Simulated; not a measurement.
# Eu4Sn4Rh4, PBE: a self-consistent calculation at fixed positions

Program: an electronic-structure code (development build), plane waves with its own PAW datasets. The cell is a known structure type with other elements put in, then strained and with its atoms displaced. It was generated, and needn't be a real material.

## Input

Lengths are in Å, energies in eV and positions fractional. Keys for the starting density, mixing and convergence are left out.

```yaml
crystal:
  lattice:
    - [7.914134, 0.107369, 0.048001]
    - [0.064432, 4.863161, 0.064775]
    - [0.051952, 0.116826, 8.429058]
  atoms:
    - { symbol: Eu, position: [0.0115, 0.243632, 0.688989] }
    - { symbol: Eu, position: [0.482806, 0.749029, 0.192179] }
    - { symbol: Eu, position: [0.513968, 0.25527, 0.794156] }
    - { symbol: Eu, position: [0.989488, 0.737048, 0.303759] }
    - { symbol: Sn, position: [0.270194, 0.253642, 0.394229] }
    - { symbol: Sn, position: [0.225904, 0.74392, 0.885808] }
    - { symbol: Sn, position: [0.779521, 0.258204, 0.102103] }
    - { symbol: Sn, position: [0.72524, 0.75751, 0.608093] }
    - { symbol: Rh, position: [0.1639, 0.251289, 0.066292] }
    - { symbol: Rh, position: [0.347891, 0.735113, 0.569728] }
    - { symbol: Rh, position: [0.652027, 0.243874, 0.425111] }
    - { symbol: Rh, position: [0.84733, 0.748468, 0.925068] }
kpoints:
  mp_grid: { grid: [3, 4, 2], shift: [0.5, 0.5, 0.5] }
magnetization:
  spin_polarized: false
scf:
  occupations: { method: fermi_dirac }
  lower_state_search: "off"
hamiltonian:
  pseudopotentials: { kind: paw }
  xc: pbe
basis:
  ecutwfc: 420
```

## Result

- Free energy: -84754.0886 eV per cell, -7062.8407 eV per atom (its zero depends on the PAW datasets)
- Energy extrapolated to zero smearing: -84752.2642 eV per cell
- Valence electrons: 192
- k-points at the start of the run: 12
- Spin: not polarised

Electrons near each atom are the smooth valence density's integral over a sphere (radii in Å: Eu 1.40, Sn 1.40, Rh 1.40). The spheres may overlap, only waves up to 11 Å⁻¹ are summed, and the values aren't ionic charges.

| Atom | Electrons |
|---|---|
| Eu 1 | 14.65 |
| Eu 2 | 14.64 |
| Eu 3 | 14.65 |
| Eu 4 | 14.64 |
| Sn 5 | 12.24 |
| Sn 6 | 12.23 |
| Sn 7 | 12.21 |
| Sn 8 | 12.24 |
| Rh 9 | 15.95 |
| Rh 10 | 15.97 |
| Rh 11 | 15.95 |
| Rh 12 | 15.97 |

Long-wave Fourier components of the smooth valence density, as its integral over the cell times exp(-iG·r), in electrons:

| h k l | d, Å | Re | Im |
|---|---|---|---|
| 0 0 1 | 8.426 | -1.18 | 1.40 |
| 1 0 0 | 7.912 | -0.28 | -1.15 |
| 1 0 1 | 5.802 | 16.4 | -0.09 |
| 1 0 -1 | 5.734 | 17.9 | -0.15 |
| 0 1 0 | 4.861 | -2.83 | -0.10 |
| 0 1 1 | 4.260 | -3.51 | 1.51 |
| 0 0 2 | 4.213 | 4.35 | -0.82 |
| 1 1 0 | 4.191 | 0.03 | 2.07 |
| 0 1 -1 | 4.162 | 2.62 | -0.11 |
| 1 -1 0 | 4.093 | 0.10 | 1.69 |
| 2 0 0 | 3.956 | -10.7 | 1.15 |
| 1 1 1 | 3.797 | -7.77 | -0.19 |
| 1 0 2 | 3.737 | 3.08 | 1.01 |
| 1 1 -1 | 3.709 | -5.81 | -3.40 |

This state isn't known to be the ground state.
